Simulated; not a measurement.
# Bi4La2Au2, r2SCAN: a self-consistent calculation at fixed positions

Program: an electronic-structure code (development build), plane waves with its own PAW datasets. The cell is a known structure type with other elements put in, at an estimated volume, with no exact symmetry. It was generated, and needn't be a real material.

## Input

Lengths are in Å, energies in eV and positions fractional. Keys for the starting density, mixing and convergence are left out.

```yaml
crystal:
  lattice:
    - [4.65809394, -0.0189646, -0.02140938]
    - [-0.0189646, 4.61377456, 0.05714291]
    - [-0.04601284, 0.12281542, 9.65485889]
  atoms:
    - { symbol: Bi, position: [0.259826, 0.249811, 0.831621] }
    - { symbol: Bi, position: [0.769027, 0.761842, 0.176867] }
    - { symbol: La, position: [0.752206, 0.756406, 0.763041] }
    - { symbol: La, position: [0.240936, 0.255992, 0.232471] }
    - { symbol: Bi, position: [0.743277, 0.249679, 0.481443] }
    - { symbol: Bi, position: [0.25242, 0.750365, 0.502678] }
    - { symbol: Au, position: [0.728378, 0.24993, 0.015029] }
    - { symbol: Au, position: [0.223259, 0.773386, 0.994331] }
kpoints:
  mp_grid: { grid: [4, 4, 2], shift: [0.0, 0.5, 0.5] }
magnetization:
  spin_polarized: false
scf:
  occupations: { method: methfessel_paxton, width: 0.1182 }
  lower_state_search: "off"
hamiltonian:
  pseudopotentials: { kind: paw }
  xc: r2scan
basis:
  ecutwfc: 500
```

## Result

- Free energy: -88505.5248 eV per cell, -11063.1906 eV per atom (its zero depends on the PAW datasets)
- Energy extrapolated to zero smearing: -88505.5241 eV per cell
- Valence electrons: 120
- k-points at the start of the run: 16
- Spin: not polarised

Electrons near each atom are the smooth valence density's integral over a sphere (radii in Å: Bi 1.40, La 1.40, Au 1.40). The spheres may overlap, only waves up to 11 Å⁻¹ are summed, and the values aren't ionic charges.

| Atom | Electrons |
|---|---|
| Bi 1 | 13.04 |
| Bi 2 | 13.05 |
| La 3 | 8.21 |
| La 4 | 8.27 |
| Bi 5 | 12.92 |
| Bi 6 | 12.91 |
| Au 7 | 18.03 |
| Au 8 | 18.04 |

Long-wave Fourier components of the smooth valence density, as its integral over the cell times exp(-iG·r), in electrons:

| h k l | d, Å | Re | Im |
|---|---|---|---|
| 0 0 1 | 9.652 | 23.1 | -2.78 |
| 0 0 2 | 4.826 | 26.7 | 0.71 |
| 1 0 0 | 4.658 | 0.98 | -0.02 |
| 0 1 0 | 4.613 | 3.15 | -0.24 |
| 1 0 -1 | 4.210 | -8.09 | 1.05 |
| 0 1 1 | 4.203 | 5.37 | -0.99 |
| 1 0 1 | 4.180 | 10.8 | -2.23 |
| 0 1 -1 | 4.122 | -0.55 | -0.71 |
| 0 1 2 | 3.377 | 13.3 | -0.82 |
| 1 0 -2 | 3.367 | -14.5 | -0.22 |
| 1 0 2 | 3.336 | 12.9 | -2.09 |
| 0 1 -2 | 3.294 | -10.1 | -0.18 |
| 1 -1 0 | 3.291 | -15.6 | -6.28 |
| 1 1 0 | 3.264 | 16.3 | 4.56 |

This state isn't known to be the ground state.
